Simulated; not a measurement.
# Ag3Bi3Se6, PBE: a self-consistent calculation at fixed positions

Program: an electronic-structure code (development build), plane waves with its own PAW datasets. The cell is a known structure type with other elements put in, at an estimated volume. It was generated, and needn't be a real material.

## Input

Lengths are in Å, energies in eV and positions fractional. Keys for the starting density, mixing and convergence are left out.

```yaml
crystal:
  lattice:
    - [2.130259, 3.689716, 0.0]
    - [-2.130259, 3.689716, 0.0]
    - [0.0, 0.0, 19.786429]
  atoms:
    - { symbol: Ag, position: [0.0, 0.0, 0.5] }
    - { symbol: Ag, position: [0.33333, 0.33334, 0.66667] }
    - { symbol: Ag, position: [0.66667, 0.66666, 0.33333] }
    - { symbol: Bi, position: [0.0, 0.0, 0.0] }
    - { symbol: Bi, position: [0.33333, 0.33334, 0.163] }
    - { symbol: Bi, position: [0.66667, 0.66666, 0.837] }
    - { symbol: Se, position: [0.0, 0.0, 0.25] }
    - { symbol: Se, position: [0.0, 0.0, 0.75] }
    - { symbol: Se, position: [0.33333, 0.33334, 0.417] }
    - { symbol: Se, position: [0.66667, 0.66666, 0.583] }
    - { symbol: Se, position: [0.33333, 0.33334, 0.917] }
    - { symbol: Se, position: [0.66667, 0.66666, 0.083] }
kpoints:
  mp_grid: { grid: [5, 5, 1], shift: [0.0, 0.0, 0.0] }
magnetization:
  spin_polarized: false
scf:
  occupations: { method: cold, width: 0.0518 }
  lower_state_search: "off"
hamiltonian:
  pseudopotentials: { kind: paw }
  xc: pbe
basis:
  ecutwfc: 420
```

## Result

- Free energy: -92776.3261 eV per cell, -7731.3605 eV per atom (its zero depends on the PAW datasets)
- Energy extrapolated to zero smearing: -92776.3267 eV per cell
- Valence electrons: 198
- k-points at the start of the run: 5
- Spin: not polarised

Electrons near each atom are the smooth valence density's integral over a sphere (radii in Å: Ag 1.40, Bi 1.40, Se 1.40). The spheres may overlap, only waves up to 11 Å⁻¹ are summed, and the values aren't ionic charges.

| Atom | Electrons |
|---|---|
| Ag 1 | 17.78 |
| Ag 2 | 17.82 |
| Ag 3 | 17.82 |
| Bi 4 | 12.72 |
| Bi 5 | 12.68 |
| Bi 6 | 12.68 |
| Se 7 | 14.86 |
| Se 8 | 14.86 |
| Se 9 | 14.75 |
| Se 10 | 14.75 |
| Se 11 | 15.04 |
| Se 12 | 15.04 |

Long-wave Fourier components of the smooth valence density, as its integral over the cell times exp(-iG·r), in electrons:

| h k l | d, Å | Re | Im |
|---|---|---|---|
| 0 0 1 | 19.786 | -7.64 | 0.00 |
| 0 0 2 | 9.893 | 1.36 | 0.00 |
| 0 0 3 | 6.596 | 4.61 | 0.00 |
| 0 0 4 | 4.947 | -1.39 | 0.00 |
| 0 0 5 | 3.957 | -11.7 | 0.00 |
| 0 1 1 | 3.627 | 4.89 | 0.00 |
| 0 1 -1 | 3.627 | -10.0 | 0.00 |
| 1 0 1 | 3.627 | 4.89 | 0.00 |
| 1 0 -1 | 3.627 | -10.0 | 0.00 |
| 1 1 1 | 3.627 | -10.0 | 0.00 |
| 1 1 -1 | 3.627 | 4.89 | 0.00 |
| 0 1 2 | 3.457 | -0.88 | 0.00 |
| 0 1 -2 | 3.457 | -2.48 | 0.00 |
| 1 0 2 | 3.457 | -0.88 | 0.00 |

This state isn't known to be the ground state.
